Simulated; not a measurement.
# MnAs, PBE: a self-consistent calculation at fixed positions

Program: an electronic-structure code (development build), plane waves with its own PAW datasets. The cell is a known structure type with other elements put in, at an estimated volume. It was generated, and needn't be a real material.

## Input

Lengths are in Å, energies in eV and positions fractional. Keys for the starting density, mixing and convergence are left out.

```yaml
crystal:
  lattice:
    - [0.0, 2.628342, 2.628342]
    - [2.628342, 0.0, 2.628342]
    - [2.628342, 2.628342, 0.0]
  atoms:
    - { symbol: Mn, position: [0.0, 0.0, 0.0] }
    - { symbol: As, position: [0.25, 0.25, 0.25] }
kpoints:
  mp_grid: { grid: [6, 6, 6], shift: [0.0, 0.0, 0.0] }
magnetization:
  spin_polarized: false
scf:
  occupations: { method: fermi_dirac, width: 0.0725 }
  lower_state_search: "off"
hamiltonian:
  pseudopotentials: { kind: paw }
  xc: pbe
basis:
  ecutwfc: 420
```

## Result

- Free energy: -8753.9738 eV per cell, -4376.9869 eV per atom (its zero depends on the PAW datasets)
- Energy extrapolated to zero smearing: -8753.9400 eV per cell
- Valence electrons: 30
- k-points at the start of the run: 16
- Spin: not polarised

Electrons near each atom are the smooth valence density's integral over a sphere (radii in Å: Mn 1.40, As 1.40). The spheres may overlap, only waves up to 11 Å⁻¹ are summed, and the values aren't ionic charges.

| Atom | Electrons |
|---|---|
| Mn 1 | 14.90 |
| As 2 | 14.58 |

Long-wave Fourier components of the smooth valence density, as its integral over the cell times exp(-iG·r), in electrons:

| h k l | d, Å | Re | Im |
|---|---|---|---|
| 0 0 1 | 3.035 | 10.5 | -10.1 |
| 0 1 0 | 3.035 | 10.5 | -10.1 |
| 1 0 0 | 3.035 | 10.5 | -10.1 |
| 1 1 1 | 3.035 | 10.5 | 10.1 |
| 0 1 1 | 2.628 | 0.40 | 0.00 |
| 1 0 1 | 2.628 | 0.40 | 0.00 |
| 1 1 0 | 2.628 | 0.40 | 0.00 |
| 0 1 -1 | 1.859 | 13.6 | 0.00 |
| 1 0 -1 | 1.859 | 13.6 | 0.00 |
| 1 1 2 | 1.859 | 13.6 | 0.00 |
| 1 2 1 | 1.859 | 13.6 | 0.00 |
| 1 -1 0 | 1.859 | 13.6 | 0.00 |
| 2 1 1 | 1.859 | 13.6 | 0.00 |
| 0 1 2 | 1.585 | 5.65 | 5.40 |

This state isn't known to be the ground state.
